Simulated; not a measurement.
# I4Zn4O15H4, r2SCAN: a self-consistent calculation at fixed positions

Program: an electronic-structure code (development build), plane waves with its own PAW datasets. The cell is a crystal's, with a point defect. It was generated, and needn't be a real material.

## Input

Lengths are in Å, energies in eV and positions fractional. Keys for the starting density, mixing and convergence are left out.

```yaml
crystal:
  lattice:
    - [6.911145, 5.672479, 0.069322]
    - [2.413081, -5.809003, 0.04132]
    - [-0.072794, 0.015358, -6.478684]
  atoms:
    - { symbol: I, position: [0.384905, 0.778098, 0.641999] }
    - { symbol: I, position: [0.886348, 0.275875, 0.644752] }
    - { symbol: I, position: [0.08077, 0.68792, 0.145834] }
    - { symbol: I, position: [0.580562, 0.189961, 0.143893] }
    - { symbol: Zn, position: [0.232816, 0.236743, 0.896463] }
    - { symbol: Zn, position: [0.733052, 0.735114, 0.898758] }
    - { symbol: Zn, position: [0.235935, 0.225546, 0.395688] }
    - { symbol: Zn, position: [0.732226, 0.729809, 0.395911] }
    - { symbol: O, position: [0.852651, 0.967601, 0.645675] }
    - { symbol: O, position: [0.40529, 0.292693, 0.144237] }
    - { symbol: O, position: [0.906264, 0.796335, 0.148754] }
    - { symbol: O, position: [0.023574, 0.335003, 0.429579] }
    - { symbol: O, position: [0.519184, 0.832645, 0.429397] }
    - { symbol: O, position: [0.177976, 0.862085, 0.927359] }
    - { symbol: O, position: [0.677327, 0.36185, 0.930301] }
    - { symbol: O, position: [0.286252, 0.606422, 0.424394] }
    - { symbol: O, position: [0.788543, 0.106925, 0.428014] }
    - { symbol: O, position: [0.446755, 0.123174, 0.932884] }
    - { symbol: O, position: [0.947335, 0.629623, 0.930069] }
    - { symbol: O, position: [0.107484, 0.284016, 0.146277] }
    - { symbol: O, position: [0.603337, 0.776649, 0.147046] }
    - { symbol: O, position: [0.191162, 0.014951, 0.646219] }
    - { symbol: O, position: [0.689045, 0.517428, 0.645337] }
    - { symbol: H, position: [0.018015, 0.34818, 0.142367] }
    - { symbol: H, position: [0.519403, 0.847427, 0.143533] }
    - { symbol: H, position: [0.184676, 0.854834, 0.636543] }
    - { symbol: H, position: [0.68113, 0.348056, 0.638991] }
kpoints:
  mp_grid: { grid: [2, 3, 3], shift: [0.0, 0.5, 0.5] }
magnetization:
  spin_polarized: false
scf:
  occupations: { method: fermi_dirac }
  lower_state_search: "off"
hamiltonian:
  pseudopotentials: { kind: paw }
  xc: r2scan
basis:
  ecutwfc: 500
```

## Result

- Free energy: -51963.1796 eV per cell, -1924.5622 eV per atom (its zero depends on the PAW datasets)
- Energy extrapolated to zero smearing: -51963.0575 eV per cell
- Valence electrons: 210
- k-points at the start of the run: 10
- Spin: not polarised

Electrons near each atom are the smooth valence density's integral over a sphere (radii in Å: I 1.40, Zn 1.40, O 0.95, H 0.66). The spheres may overlap, only waves up to 11 Å⁻¹ are summed, and the values aren't ionic charges.

| Atom | Electrons |
|---|---|
| I 1 | 15.80 |
| I 2 | 15.99 |
| I 3 | 15.96 |
| I 4 | 16.10 |
| Zn 5 | 11.10 |
| Zn 6 | 11.17 |
| Zn 7 | 11.11 |
| Zn 8 | 11.20 |
| O 9 | 5.70 |
| O 10 | 5.75 |
| O 11 | 5.73 |
| O 12 | 5.75 |
| O 13 | 5.77 |
| O 14 | 5.70 |
| O 15 | 5.74 |
| O 16 | 5.75 |
| O 17 | 5.77 |
| O 18 | 5.82 |
| O 19 | 5.80 |
| O 20 | 5.81 |
| O 21 | 5.84 |
| O 22 | 5.82 |
| O 23 | 5.76 |
| H 24 | 1.02 |
| H 25 | 1.06 |
| H 26 | 1.02 |
| H 27 | 0.91 |

Long-wave Fourier components of the smooth valence density, as its integral over the cell times exp(-iG·r), in electrons:

| h k l | d, Å | Re | Im |
|---|---|---|---|
| 1 0 0 | 8.557 | 3.17 | 4.08 |
| 0 0 1 | 6.477 | 3.31 | -5.18 |
| 0 1 0 | 6.020 | 5.74 | 1.53 |
| 1 -1 0 | 5.773 | 1.45 | -3.59 |
| 1 0 -1 | 5.214 | 1.54 | -5.18 |
| 1 0 1 | 5.117 | -5.52 | 0.56 |
| 0 1 -1 | 4.450 | -2.90 | -5.54 |
| 0 1 1 | 4.370 | -4.30 | 3.44 |
| 1 1 0 | 4.365 | -24.7 | -8.53 |
| 1 -1 1 | 4.319 | 2.38 | -50.0 |
| 1 -1 -1 | 4.301 | 2.50 | -43.1 |
| 2 0 0 | 4.279 | -20.9 | -8.13 |
| 2 -1 0 | 4.092 | -0.66 | 6.02 |
| 1 1 -1 | 3.659 | -54.7 | 13.7 |

This state isn't known to be the ground state.
